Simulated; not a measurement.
# ZnAgF3Mn, PBE +U: a self-consistent calculation at fixed positions

Program: an electronic-structure code (development build), plane waves with its own PAW datasets. The cell is a crystal's, with a point defect. It was generated, and needn't be a real material.

## Input

Lengths are in Å, energies in eV and positions fractional. Keys for the starting density, mixing and convergence are left out.

```yaml
crystal:
  lattice:
    - [4.106767, -0.062224, 0.004778]
    - [-0.062224, 4.15, -0.016338]
    - [0.004778, -0.016338, 4.072743]
  atoms:
    - { symbol: Zn, position: [0.491807, 0.500594, 0.499637] }
    - { symbol: Ag, position: [0.994983, 0.999251, 0.000895] }
    - { symbol: F, position: [0.505207, 0.500899, 0.008213] }
    - { symbol: F, position: [0.991926, 0.491832, 0.503237] }
    - { symbol: F, position: [0.502881, 0.997364, 0.505026] }
    - { symbol: Mn, position: [0.837798, 0.148263, 0.504926], spin: -3.0 }
kpoints:
  mp_grid: { grid: [5, 4, 5], shift: [0.5, 0.5, 0.5] }
magnetization:
  spin_polarized: true
scf:
  occupations: { method: methfessel_paxton, width: 0.1133 }
  lower_state_search: "off"
hamiltonian:
  pseudopotentials: { kind: paw }
  xc: pbe
  hubbard:
    projectors: all-electron-ortho-atomic
    sites: [{ species: Mn, l: d, u_eff: 1.84 }]
basis:
  ecutwfc: 420
```

## Result

- Free energy: -17223.2111 eV per cell, -2870.5352 eV per atom (its zero depends on the PAW datasets)
- Valence electrons: 67
- Spin: collinear
- Total spin moment of the cell: about -3.0 μB

Electrons near each atom are the smooth valence density's integral over a sphere (radii in Å: Zn 1.40, Ag 1.40, F 0.96, Mn 1.40). The spheres may overlap, only waves up to 11 Å⁻¹ are summed, and the values aren't ionic charges. The spin moments are the program's own, from other spheres that don't overlap.

| Atom | Electrons | Spin moment, μB |
|---|---|---|
| Zn 1 | 11.93 | 0.01 |
| Ag 2 | 18.34 | -0.09 |
| F 3 | 6.70 | 0.01 |
| F 4 | 7.03 | -0.06 |
| F 5 | 7.12 | -0.06 |
| Mn 6 | 18.69 | -1.98 |

Eigenvalues of the Hubbard occupation matrices (spin up; spin down):

- Mn 6 3d: 0.12 0.15 0.15 0.35 0.69; 0.51 0.94 0.96 0.96 0.99

Long-wave Fourier components of the smooth valence density, as its integral over the cell times exp(-iG·r), in electrons:

| h k l | d, Å | Re | Im |
|---|---|---|---|
| 0 1 0 | 4.149 | 6.61 | -9.92 |
| 1 0 0 | 4.105 | 5.70 | 11.0 |
| 0 0 1 | 4.073 | -12.5 | 0.25 |
| 1 -1 0 | 2.963 | 11.7 | 10.4 |
| 0 1 -1 | 2.918 | 8.89 | 8.00 |
| 0 1 1 | 2.895 | 9.34 | 8.91 |
| 1 0 1 | 2.894 | 9.56 | -7.74 |
| 1 0 -1 | 2.888 | 10.1 | -8.40 |
| 1 1 0 | 2.875 | 25.5 | 1.01 |
| 1 -1 1 | 2.404 | 20.3 | -9.19 |
| 1 -1 -1 | 2.388 | 20.7 | -7.83 |
| 1 1 -1 | 2.353 | 7.93 | -0.19 |
| 1 1 1 | 2.344 | 7.85 | -0.76 |
| 0 2 0 | 2.074 | 25.6 | -6.98 |

This state isn't known to be the ground state.
